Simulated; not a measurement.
# Be4C2, HSE06: a self-consistent calculation at fixed positions

Program: an electronic-structure code (development build), plane waves with its own PAW datasets. The cell is strained, with displaced atoms. It was generated, and needn't be a real material.

## Input

Lengths are in Å, energies in eV and positions fractional. Keys for the starting density, mixing and convergence are left out.

```yaml
crystal:
  lattice:
    - [-4.288685, 2.23973, 2.149022]
    - [2.146111, -0.080146, 2.232705]
    - [2.075637, 2.111993, -0.009673]
  atoms:
    - { symbol: Be, position: [0.149147, 0.361859, 0.41842] }
    - { symbol: Be, position: [0.643388, 0.853743, 0.861807] }
    - { symbol: Be, position: [0.385706, 0.157932, 0.145782] }
    - { symbol: Be, position: [0.876119, 0.645701, 0.653995] }
    - { symbol: C, position: [0.010498, 0.032872, 0.010087] }
    - { symbol: C, position: [0.482783, 0.521114, 0.507088] }
kpoints:
  mp_grid: { grid: [2, 5, 5], shift: [0, 0, 0] }
magnetization:
  spin_polarized: false
scf:
  occupations: { method: fermi_dirac, width: 0.0226 }
hamiltonian:
  pseudopotentials: { kind: paw }
  xc: hse06
basis:
  ecutwfc: 420
```

## Result

The hybrid ran on the mesh above. Its free energy and density were then corrected to a 4×7×7 mesh, by adding the change that a PBE run showed between the two meshes.

- Free energy: -874.2650 eV per cell, -145.7108 eV per atom (its zero depends on the PAW datasets)
- Valence electrons: 16
- k-points at the start of the run: 26
- Spin: not polarised

Electrons near each atom are the smooth valence density's integral over a sphere (radii in Å: Be 1.31, C 1.06). The spheres may overlap, only waves up to 11 Å⁻¹ are summed, and the values aren't ionic charges.

| Atom | Electrons |
|---|---|
| Be 1 | 3.42 |
| Be 2 | 3.12 |
| Be 3 | 3.32 |
| Be 4 | 3.01 |
| C 5 | 4.17 |
| C 6 | 4.25 |

Long-wave Fourier components of the smooth valence density, as its integral over the cell times exp(-iG·r), in electrons:

| h k l | d, Å | Re | Im |
|---|---|---|---|
| 1 0 0 | 5.016 | -0.06 | -0.59 |
| 0 1 0 | 2.697 | -0.09 | -0.19 |
| 0 0 1 | 2.587 | -0.09 | 0.10 |
| 1 -1 0 | 2.579 | 4.51 | 0.81 |
| 1 -1 -1 | 2.549 | 0.10 | -0.35 |
| 2 0 0 | 2.508 | 3.83 | 0.24 |
| 1 0 -1 | 2.468 | 4.01 | 0.29 |
| 0 1 1 | 2.454 | 3.51 | -0.85 |
| 1 1 0 | 2.213 | 2.35 | -0.38 |
| 1 0 1 | 2.162 | 2.35 | 0.10 |
| 2 -1 -1 | 2.126 | 2.19 | 0.84 |
| 2 -1 0 | 2.030 | 0.05 | -0.36 |
| 1 1 1 | 1.970 | -0.02 | -0.34 |
| 2 0 -1 | 1.967 | -0.01 | -0.38 |

This state isn't known to be the ground state.
